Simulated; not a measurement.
# S2Al2Ge2, r2SCAN50: a self-consistent calculation at fixed positions

Program: an electronic-structure code (development build), plane waves with its own PAW datasets. The cell is a known structure type with other elements put in, at an estimated volume. It was generated, and needn't be a real material.

## Input

Lengths are in Å, energies in eV and positions fractional. Keys for the starting density, mixing and convergence are left out.

```yaml
crystal:
  lattice:
    - [4.112726, 0.0, 0.0]
    - [0.0, 4.112726, 0.0]
    - [0.0, 0.0, 6.234236]
  atoms:
    - { symbol: S, position: [0.0, 0.0, 0.0] }
    - { symbol: S, position: [0.5, 0.5, 0.0] }
    - { symbol: Al, position: [0.5, 0.0, 0.727] }
    - { symbol: Al, position: [0.0, 0.5, 0.273] }
    - { symbol: Ge, position: [0.5, 0.0, 0.28] }
    - { symbol: Ge, position: [0.0, 0.5, 0.72] }
kpoints:
  mp_grid: { grid: [3, 3, 2], shift: [0, 0, 0] }
magnetization:
  spin_polarized: false
scf:
  occupations: { method: fermi_dirac }
hamiltonian:
  pseudopotentials: { kind: paw }
  xc: r2scan50
basis:
  ecutwfc: 500
```

## Result

The hybrid ran on the mesh above. Its free energy and density were then corrected to a 5×5×3 mesh, by adding the change that an r2SCAN run showed between the two meshes.

- Free energy: -11488.9492 eV per cell, -1914.8249 eV per atom (its zero depends on the PAW datasets)
- Valence electrons: 46
- k-points at the start of the run: 6
- Spin: not polarised

Electrons near each atom are the smooth valence density's integral over a sphere (radii in Å: S 1.32, Al 1.40, Ge 1.40). The spheres may overlap, only waves up to 11 Å⁻¹ are summed, and the values aren't ionic charges.

| Atom | Electrons |
|---|---|
| S 1 | 5.48 |
| S 2 | 5.48 |
| Al 3 | 1.91 |
| Al 4 | 1.91 |
| Ge 5 | 12.65 |
| Ge 6 | 12.65 |

Long-wave Fourier components of the smooth valence density, as its integral over the cell times exp(-iG·r), in electrons:

| h k l | d, Å | Re | Im |
|---|---|---|---|
| 0 0 1 | 6.234 | 4.65 | 0.00 |
| 0 1 1 | 3.433 | 0.00 | -18.8 |
| 0 1 -1 | 3.433 | 0.00 | 18.8 |
| 1 0 1 | 3.433 | 0.00 | 18.8 |
| 1 0 -1 | 3.433 | 0.00 | -18.8 |
| 0 0 2 | 3.117 | -13.4 | 0.00 |
| 1 1 0 | 2.908 | -14.5 | 0.00 |
| 1 -1 0 | 2.908 | -14.5 | 0.00 |
| 1 1 1 | 2.635 | 7.46 | 0.00 |
| 1 1 -1 | 2.635 | 7.46 | 0.00 |
| 1 -1 1 | 2.635 | 7.46 | 0.00 |
| 1 -1 -1 | 2.635 | 7.46 | 0.00 |
| 0 1 2 | 2.484 | 0.00 | 6.29 |
| 0 1 -2 | 2.484 | 0.00 | -6.29 |

This state isn't known to be the ground state.
